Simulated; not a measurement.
# Ge2BaAl2, PBE with spin-orbit coupling: a self-consistent calculation at fixed positions

Program: an electronic-structure code (development build), plane waves with its own PAW datasets. The cell is strained, with displaced atoms. It was generated, and needn't be a real material.

## Input

Lengths are in Å, energies in eV and positions fractional. Keys for the starting density, mixing and convergence are left out.

```yaml
crystal:
  lattice:
    - [-0.054572, 4.064307, -0.016017]
    - [4.084431, -0.054572, 0.026993]
    - [1.971544, 2.030612, -6.492473]
  atoms:
    - { symbol: Ge, position: [0.435459, 0.344196, 0.275492] }
    - { symbol: Ge, position: [0.644571, 0.671521, 0.634706] }
    - { symbol: Ba, position: [0.009741, 0.970009, 0.997462] }
    - { symbol: Al, position: [0.765506, 0.219286, 0.51118] }
    - { symbol: Al, position: [0.195612, 0.684023, 0.471642] }
kpoints:
  mp_grid: { grid: [5, 5, 3], shift: [0.0, 0.5, 0.0] }
magnetization:
  noncollinear: true
  spin_orbit: true
scf:
  occupations: { method: fermi_dirac }
hamiltonian:
  pseudopotentials: { kind: paw_fr }
  xc: pbe
basis:
  ecutwfc: 420
```

## Result

- Free energy: -15618.7557 eV per cell, -3123.7511 eV per atom (its zero depends on the PAW datasets)
- Energy extrapolated to zero smearing: -15618.7406 eV per cell
- Valence electrons: 44
- k-points at the start of the run: 38
- Spin: spinor wavefunctions, with every site's spin moment under 0.01 μB

Electrons near each atom are the smooth valence density's integral over a sphere (radii in Å: Ge 1.40, Ba 1.40, Al 1.40). The spheres may overlap, only waves up to 11 Å⁻¹ are summed, and the values aren't ionic charges.

| Atom | Electrons |
|---|---|
| Ge 1 | 13.26 |
| Ge 2 | 13.61 |
| Ba 3 | 7.38 |
| Al 4 | 2.75 |
| Al 5 | 2.69 |

Long-wave Fourier components of the smooth valence density, as its integral over the cell times exp(-iG·r), in electrons:

| h k l | d, Å | Re | Im |
|---|---|---|---|
| 0 0 1 | 6.497 | -7.15 | -3.20 |
| 0 1 0 | 3.910 | -6.82 | 1.46 |
| 1 0 1 | 3.886 | -0.56 | -0.52 |
| 0 1 1 | 3.881 | -6.56 | -1.65 |
| 1 0 0 | 3.870 | -11.6 | 4.16 |
| 0 0 2 | 3.249 | -5.66 | -6.66 |
| 0 1 -1 | 2.991 | 21.6 | -5.74 |
| 1 0 2 | 2.975 | 21.8 | 5.83 |
| 1 0 -1 | 2.952 | 18.0 | -9.06 |
| 0 1 2 | 2.952 | 19.5 | 9.94 |
| 1 -1 0 | 2.919 | 19.8 | -4.22 |
| 1 1 1 | 2.842 | 20.3 | -0.27 |
| 1 -1 1 | 2.678 | -9.96 | -1.73 |
| 1 -1 -1 | 2.648 | 1.90 | -0.27 |

This state isn't known to be the ground state.
